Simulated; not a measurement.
# B2Ru3La, r2SCAN: a self-consistent calculation at fixed positions

Program: an electronic-structure code (development build), plane waves with its own PAW datasets. The cell is disordered. It was generated, and needn't be a real material.

## Input

Lengths are in Å, energies in eV and positions fractional. Keys for the starting density, mixing and convergence are left out.

```yaml
crystal:
  lattice:
    - [4.068514, -0.587773, -0.210402]
    - [0.448296, 4.979766, 0.395747]
    - [0.081981, -0.092256, 4.250605]
  atoms:
    - { symbol: B, position: [0.044767, 0.912612, 0.258879] }
    - { symbol: B, position: [0.396749, 0.452786, 0.839287] }
    - { symbol: Ru, position: [0.996005, 0.321265, 0.120629] }
    - { symbol: Ru, position: [0.349868, 0.132275, 0.558926] }
    - { symbol: Ru, position: [0.84327, 0.935022, 0.801037] }
    - { symbol: La, position: [0.530506, 0.655347, 0.322152] }
kpoints:
  mp_grid: { grid: [5, 4, 4], shift: [0.5, 0.5, 0.0] }
magnetization:
  spin_polarized: false
scf:
  occupations: { method: fermi_dirac }
  lower_state_search: "off"
hamiltonian:
  pseudopotentials: { kind: paw }
  xc: r2scan
basis:
  ecutwfc: 500
```

## Result

- Free energy: -24244.3731 eV per cell, -4040.7288 eV per atom (its zero depends on the PAW datasets)
- Energy extrapolated to zero smearing: -24244.2800 eV per cell
- Valence electrons: 65
- k-points at the start of the run: 40
- Spin: not polarised

Electrons near each atom are the smooth valence density's integral over a sphere (radii in Å: B 1.15, Ru 1.40, La 1.40). The spheres may overlap, only waves up to 11 Å⁻¹ are summed, and the values aren't ionic charges.

| Atom | Electrons |
|---|---|
| B 1 | 3.17 |
| B 2 | 2.91 |
| Ru 3 | 15.45 |
| Ru 4 | 15.67 |
| Ru 5 | 15.47 |
| La 6 | 8.84 |

Long-wave Fourier components of the smooth valence density, as the integral over the cell of the density times exp(-iG·r), in electrons:

| h k l | d, Å | Re | Im |
|---|---|---|---|
| 0 1 0 | 4.999 | 10.9 | -9.71 |
| 0 0 1 | 4.244 | -0.49 | 1.52 |
| 1 0 0 | 4.108 | 5.86 | -0.03 |
| 0 1 1 | 3.331 | -9.44 | 14.3 |
| 1 -1 0 | 3.265 | 12.0 | 7.42 |
| 0 1 -1 | 3.147 | -3.42 | -14.2 |
| 1 1 0 | 3.090 | -8.27 | -2.75 |
| 1 0 -1 | 2.990 | 18.7 | 11.5 |
| 1 0 1 | 2.914 | 11.1 | 6.75 |
| 1 -1 -1 | 2.663 | -7.37 | 5.99 |
| 1 -1 1 | 2.518 | 1.94 | 21.0 |
| 1 1 1 | 2.518 | -9.66 | -1.10 |
| 0 2 0 | 2.499 | -0.08 | 2.96 |
| 1 1 -1 | 2.479 | 19.8 | 0.26 |

This state isn't known to be the ground state.
